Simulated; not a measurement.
# Na4Cl12Mn4, PBE +U: a self-consistent calculation at fixed positions

Program: an electronic-structure code (development build), plane waves with its own PAW datasets. The cell is a crystal's, with a point defect. It was generated, and needn't be a real material.

## Input

Lengths are in Å, energies in eV and positions fractional. Keys for the starting density, mixing and convergence are left out.

```yaml
crystal:
  lattice:
    - [6.331861, 3.550624, -5.792061]
    - [-3.130196, 5.368371, 0.06394]
    - [3.436757, 2.036002, 6.23932]
  atoms:
    - { symbol: Na, position: [0.365967, 0.507046, 0.767415] }
    - { symbol: Cl, position: [0.809703, 0.987961, 0.239424] }
    - { symbol: Na, position: [0.149977, 0.040954, 0.70187] }
    - { symbol: Na, position: [0.658898, 0.503538, 0.215332] }
    - { symbol: Mn, position: [0.160196, 0.481338, 0.182825], spin: 4.5 }
    - { symbol: Mn, position: [0.64726, 0.99747, 0.60267], spin: 4.5 }
    - { symbol: Mn, position: [0.344799, 0.965978, 0.310888], spin: 4.5 }
    - { symbol: Mn, position: [0.832819, 0.502413, 0.849329], spin: 4.5 }
    - { symbol: Cl, position: [0.1147, 0.825485, 0.329019] }
    - { symbol: Cl, position: [0.616372, 0.303797, 0.840526] }
    - { symbol: Cl, position: [0.417059, 0.854358, 0.666482] }
    - { symbol: Cl, position: [0.943982, 0.350275, 0.13351] }
    - { symbol: Cl, position: [0.227336, 0.312455, 0.470114] }
    - { symbol: Cl, position: [0.688211, 0.769905, 0.974866] }
    - { symbol: Cl, position: [0.415548, 0.683752, 0.198548] }
    - { symbol: Cl, position: [0.90498, 0.136001, 0.664551] }
    - { symbol: Cl, position: [0.098079, 0.597681, 0.89136] }
    - { symbol: Cl, position: [0.587564, 0.173284, 0.387917] }
    - { symbol: Na, position: [0.251224, 0.204876, 0.013595] }
    - { symbol: Cl, position: [0.785346, 0.688748, 0.514434] }
kpoints:
  mp_grid: { grid: [2, 3, 3], shift: [0.5, 0.0, 0.5] }
magnetization:
  spin_polarized: true
scf:
  occupations: { method: gaussian, width: 0.0605 }
  lower_state_search: full
hamiltonian:
  pseudopotentials: { kind: paw }
  xc: pbe
  hubbard:
    projectors: all-electron-ortho-atomic
    sites: [{ species: Mn, l: d, u_eff: 6.18 }]
total_charge: 2
basis:
  ecutwfc: 420
```

## Result

- Free energy: -34515.3162 eV per cell, -1725.7658 eV per atom (its zero depends on the PAW datasets)
- Energy extrapolated to zero smearing: -34515.3162 eV per cell
- Valence electrons: 178
- k-points at the start of the run: 9
- Spin: collinear
- Total spin moment of the cell: about 8.0 μB

Electrons near each atom are the smooth valence density's integral over a sphere (radii in Å: Na 1.40, Cl 1.28, Mn 1.40). The spheres may overlap, only waves up to 11 Å⁻¹ are summed, and the values aren't ionic charges. The spin moments are the program's own, from other spheres that don't overlap.

| Atom | Electrons | Spin moment, μB |
|---|---|---|
| Na 1 | 8.40 | 0.00 |
| Cl 2 | 5.95 | -0.81 |
| Na 3 | 8.39 | 0.00 |
| Na 4 | 8.44 | 0.00 |
| Mn 5 | 14.31 | 4.08 |
| Mn 6 | 14.43 | 3.91 |
| Mn 7 | 14.15 | -4.07 |
| Mn 8 | 13.89 | 4.35 |
| Cl 9 | 6.27 | 0.00 |
| Cl 10 | 6.27 | -0.01 |
| Cl 11 | 6.29 | 0.00 |
| Cl 12 | 6.34 | -0.08 |
| Cl 13 | 6.25 | 0.01 |
| Cl 14 | 6.17 | -0.29 |
| Cl 15 | 6.38 | -0.01 |
| Cl 16 | 6.24 | -0.02 |
| Cl 17 | 6.29 | 0.01 |
| Cl 18 | 6.54 | 0.02 |
| Na 19 | 8.24 | 0.01 |
| Cl 20 | 6.17 | -0.16 |

Long-wave Fourier components of the smooth valence density, as its integral over the cell times exp(-iG·r), in electrons:

| h k l | d, Å | Re | Im |
|---|---|---|---|
| 1 0 0 | 9.235 | -4.83 | -3.38 |
| 0 0 1 | 7.368 | 0.14 | -4.42 |
| 0 1 0 | 6.213 | -3.97 | -2.33 |
| 1 0 -1 | 6.075 | 33.4 | -3.30 |
| 1 0 1 | 5.489 | -5.26 | -1.28 |
| 1 -1 0 | 5.199 | -12.9 | 4.73 |
| 1 1 0 | 5.112 | -20.2 | -8.99 |
| 0 1 1 | 4.774 | -33.3 | -1.77 |
| 0 1 -1 | 4.726 | -42.9 | -4.75 |
| 2 0 0 | 4.618 | -33.9 | -9.59 |
| 1 -1 -1 | 4.389 | 3.16 | -9.57 |
| 1 1 -1 | 4.299 | -3.58 | -12.1 |
| 1 -1 1 | 4.120 | 4.89 | 3.71 |
| 2 0 -1 | 4.109 | 3.60 | -1.56 |

This state isn't known to be the ground state.
